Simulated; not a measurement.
# PbOsF6, r2SCAN with spin-orbit coupling: a self-consistent calculation at fixed positions

Program: an electronic-structure code (development build), plane waves with its own PAW datasets. The cell is a known structure type with other elements put in, at an estimated volume. It was generated, and needn't be a real material.

## Input

Lengths are in Å, energies in eV and positions fractional. Keys for the starting density, mixing and convergence are left out.

```yaml
crystal:
  lattice:
    - [2.61977, 4.537572, 0.0]
    - [-2.61977, 4.537572, 0.0]
    - [0.0, -3.025045, 4.693129]
  atoms:
    - { symbol: Pb, position: [0.5, 0.5, 0.5] }
    - { symbol: Os, position: [0.0, 0.0, 0.0], spin: 2, spin_axis: [0.0, -0.54178, 0.84052] }
    - { symbol: F, position: [0.239, 0.619, 0.76] }
    - { symbol: F, position: [0.902, 0.239, 0.76] }
    - { symbol: F, position: [0.619, 0.902, 0.76] }
    - { symbol: F, position: [0.761, 0.381, 0.24] }
    - { symbol: F, position: [0.098, 0.761, 0.24] }
    - { symbol: F, position: [0.381, 0.098, 0.24] }
kpoints:
  mp_grid: { grid: [4, 4, 4], shift: [0.0, 0.0, 0.5] }
magnetization:
  noncollinear: true
  spin_orbit: true
scf:
  occupations: { method: fermi_dirac }
hamiltonian:
  pseudopotentials: { kind: paw_fr }
  xc: r2scan
basis:
  ecutwfc: 500
```

## Result

- Free energy: -28115.4664 eV per cell, -3514.4333 eV per atom (its zero depends on the PAW datasets)
- Energy extrapolated to zero smearing: -28115.4280 eV per cell
- Valence electrons: 72
- k-points at the start of the run: 32
- Spin: spinor wavefunctions
- Total spin moment of the cell: about (0.0, -0.9, 1.5) μB

Electrons near each atom are the smooth valence density's integral over a sphere (radii in Å: Pb 1.40, Os 1.40, F 0.96). The spheres may overlap, only waves up to 11 Å⁻¹ are summed, and the values aren't ionic charges. The spin moments are the program's own, under a smooth weight round each atom that overlaps its neighbours', so an atom can show some of a neighbour's spin and they needn't add up to the total.

| Atom | Electrons | Spin moment (x, y, z), μB |
|---|---|---|
| Pb 1 | 12.29 | 0.01, -0.03, 0.05 |
| Os 2 | 15.10 | -0.01, -0.56, 0.90 |
| F 3 | 6.78 | 0.01, -0.07, 0.12 |
| F 4 | 6.78 | 0.00, -0.06, 0.11 |
| F 5 | 6.78 | 0.00, -0.08, 0.12 |
| F 6 | 6.78 | 0.01, -0.07, 0.12 |
| F 7 | 6.78 | 0.00, -0.06, 0.11 |
| F 8 | 6.78 | 0.00, -0.08, 0.12 |

Long-wave Fourier components of the smooth valence density, as its integral over the cell times exp(-iG·r), in electrons:

| h k l | d, Å | Re | Im |
|---|---|---|---|
| 0 0 1 | 4.693 | 4.22 | 0.00 |
| 0 1 0 | 4.319 | 3.63 | 0.00 |
| 1 0 0 | 4.319 | 3.65 | 0.00 |
| 1 1 -1 | 4.319 | 3.62 | 0.00 |
| 1 1 0 | 3.814 | 23.1 | 0.00 |
| 0 1 -1 | 3.814 | 23.0 | 0.00 |
| 1 0 -1 | 3.814 | 23.1 | 0.00 |
| 0 1 1 | 2.781 | 12.6 | 0.00 |
| 1 0 1 | 2.781 | 12.6 | 0.00 |
| 1 1 -2 | 2.781 | 12.6 | 0.00 |
| 1 -1 0 | 2.620 | -0.47 | 0.00 |
| 1 2 -1 | 2.620 | -0.48 | 0.00 |
| 2 1 -1 | 2.620 | -0.45 | 0.00 |
| 1 1 1 | 2.393 | 0.02 | 0.00 |

This state isn't known to be the ground state.
